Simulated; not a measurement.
# Pd2O2, a composed functional: a self-consistent calculation at fixed positions

Program: an electronic-structure code (development build), plane waves with its own PAW datasets. The cell is a known structure type with other elements put in, then strained and with its atoms displaced. It was generated, and needn't be a real material.

## Input

Lengths are in Å, energies in eV and positions fractional. Keys for the starting density, mixing and convergence are left out.

```yaml
crystal:
  lattice:
    - [2.369005, 1.759944, 0.005397]
    - [2.386754, -1.784239, 0.010451]
    - [0.846259, 0.003058, -5.147149]
  atoms:
    - { symbol: Pd, position: [0.475119, 0.004405, 0.002976], spin: 1.0 }
    - { symbol: Pd, position: [0.001992, 0.499116, 0.502091], spin: 1.0 }
    - { symbol: O, position: [0.400245, 0.576378, 0.734066], spin: 0.0 }
    - { symbol: O, position: [0.599987, 0.410259, 0.230472], spin: 0.0 }
kpoints:
  mp_grid: { grid: [4, 4, 2], shift: [0, 0, 0] }
magnetization:
  spin_polarized: true
scf:
  occupations: { method: fermi_dirac }
hamiltonian:
  pseudopotentials: { kind: paw }
  xc:
    exchange: pbe
    correlation: pbe
    exx: { coeff: 0.122, omega: 0.282 }
basis:
  ecutwfc: 420
```

## Result

The hybrid ran on the mesh above. Its free energy and density were then corrected to a 6×6×4 mesh, by adding the change that a PBE run showed between the two meshes.

- Free energy: -15078.3305 eV per cell, -3769.5826 eV per atom (its zero depends on the PAW datasets)
- Valence electrons: 48
- k-points at the start of the run: 20
- Spin: collinear, with every site's spin moment under 0.01 μB

Electrons near each atom are the smooth valence density's integral over a sphere (radii in Å: Pd 1.40, O 0.95). The spheres may overlap, only waves up to 11 Å⁻¹ are summed, and the values aren't ionic charges.

| Atom | Electrons |
|---|---|
| Pd 1 | 17.76 |
| Pd 2 | 17.83 |
| O 3 | 5.79 |
| O 4 | 5.76 |

Long-wave Fourier components of the smooth valence density, as the integral over the cell of the density times exp(-iG·r), in electrons:

| h k l | d, Å | Re | Im |
|---|---|---|---|
| 0 0 1 | 5.150 | 0.12 | -0.07 |
| 0 1 0 | 2.843 | -7.11 | -0.68 |
| 1 0 0 | 2.815 | -6.46 | -1.83 |
| 0 1 1 | 2.594 | 16.4 | -1.15 |
| 1 0 1 | 2.578 | -15.7 | -0.62 |
| 0 0 2 | 2.575 | 12.7 | -2.40 |
| 0 1 -1 | 2.396 | 22.3 | -0.17 |
| 1 0 -1 | 2.374 | -22.7 | -1.09 |
| 1 1 0 | 2.348 | -11.1 | -0.81 |
| 1 1 1 | 2.277 | -0.61 | -1.25 |
| 1 1 -1 | 2.018 | 0.79 | -1.11 |
| 0 1 2 | 2.005 | 4.94 | 1.04 |
| 1 0 2 | 1.999 | 4.86 | -0.08 |
| 1 1 2 | 1.891 | -19.1 | -1.82 |

This state isn't known to be the ground state.
